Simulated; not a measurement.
# Ba2Hg2S2Ir2, PBE with spin-orbit coupling: a self-consistent calculation at fixed positions

Program: an electronic-structure code (development build), plane waves with its own PAW datasets. The cell is a known structure type with other elements put in, at an estimated volume. It was generated, and needn't be a real material.

## Input

Lengths are in Å, energies in eV and positions fractional. Keys for the starting density, mixing and convergence are left out.

```yaml
crystal:
  lattice:
    - [4.255554, 0.0, 0.0]
    - [2.127777, -6.903419, 0.0]
    - [0.0, 0.0, -6.570926]
  atoms:
    - { symbol: Ba, position: [0.39205, 0.2159, 0.75] }
    - { symbol: Ba, position: [0.60795, 0.7841, 0.25] }
    - { symbol: Hg, position: [0.09778, 0.80444, 0.75] }
    - { symbol: Hg, position: [0.90222, 0.19556, 0.25] }
    - { symbol: S, position: [0.69394, 0.61212, 0.75] }
    - { symbol: S, position: [0.30606, 0.38788, 0.25] }
    - { symbol: Ir, position: [0.0, 0.0, 0.0], spin: 1, spin_axis: [0.0, 0.0, -1.0] }
    - { symbol: Ir, position: [0.0, 0.0, 0.5], spin: 1, spin_axis: [0.0, 0.0, -1.0] }
kpoints:
  mp_grid: { grid: [5, 3, 3], shift: [0.5, 0.0, 0.0] }
magnetization:
  noncollinear: true
  spin_orbit: true
scf:
  occupations: { method: fermi_dirac }
hamiltonian:
  pseudopotentials: { kind: paw_fr }
  xc: pbe
basis:
  ecutwfc: 420
```

## Result

- Free energy: -65345.0921 eV per cell, -8168.1365 eV per atom (its zero depends on the PAW datasets)
- Energy extrapolated to zero smearing: -65344.9657 eV per cell
- Valence electrons: 106
- k-points at the start of the run: 16
- Spin: spinor wavefunctions, with every site's spin moment under 0.01 μB

Electrons near each atom are the smooth valence density's integral over a sphere (radii in Å: Ba 1.40, Hg 1.40, S 1.32, Ir 1.40). The spheres may overlap, only waves up to 11 Å⁻¹ are summed, and the values aren't ionic charges.

| Atom | Electrons |
|---|---|
| Ba 1 | 7.45 |
| Ba 2 | 7.45 |
| Hg 3 | 19.72 |
| Hg 4 | 19.72 |
| S 5 | 5.28 |
| S 6 | 5.28 |
| Ir 7 | 17.01 |
| Ir 8 | 17.01 |

Long-wave Fourier components of the smooth valence density, as its integral over the cell times exp(-iG·r), in electrons:

| h k l | d, Å | Re | Im |
|---|---|---|---|
| 0 1 0 | 6.903 | 38.2 | 0.00 |
| 0 1 1 | 4.760 | -24.1 | 0.00 |
| 0 1 -1 | 4.760 | 24.1 | 0.00 |
| 1 0 0 | 4.067 | 39.0 | 0.00 |
| 1 1 0 | 4.067 | 39.0 | 0.00 |
| 1 0 1 | 3.458 | 15.1 | 0.00 |
| 1 0 -1 | 3.458 | -15.1 | 0.00 |
| 1 1 1 | 3.458 | -15.1 | 0.00 |
| 1 1 -1 | 3.458 | 15.1 | 0.00 |
| 0 2 0 | 3.452 | -5.30 | 0.00 |
| 0 0 2 | 3.285 | -18.8 | 0.00 |
| 1 2 0 | 3.124 | 22.3 | 0.00 |
| 1 -1 0 | 3.124 | 22.3 | 0.00 |
| 0 2 1 | 3.056 | -7.62 | 0.00 |

This state isn't known to be the ground state.
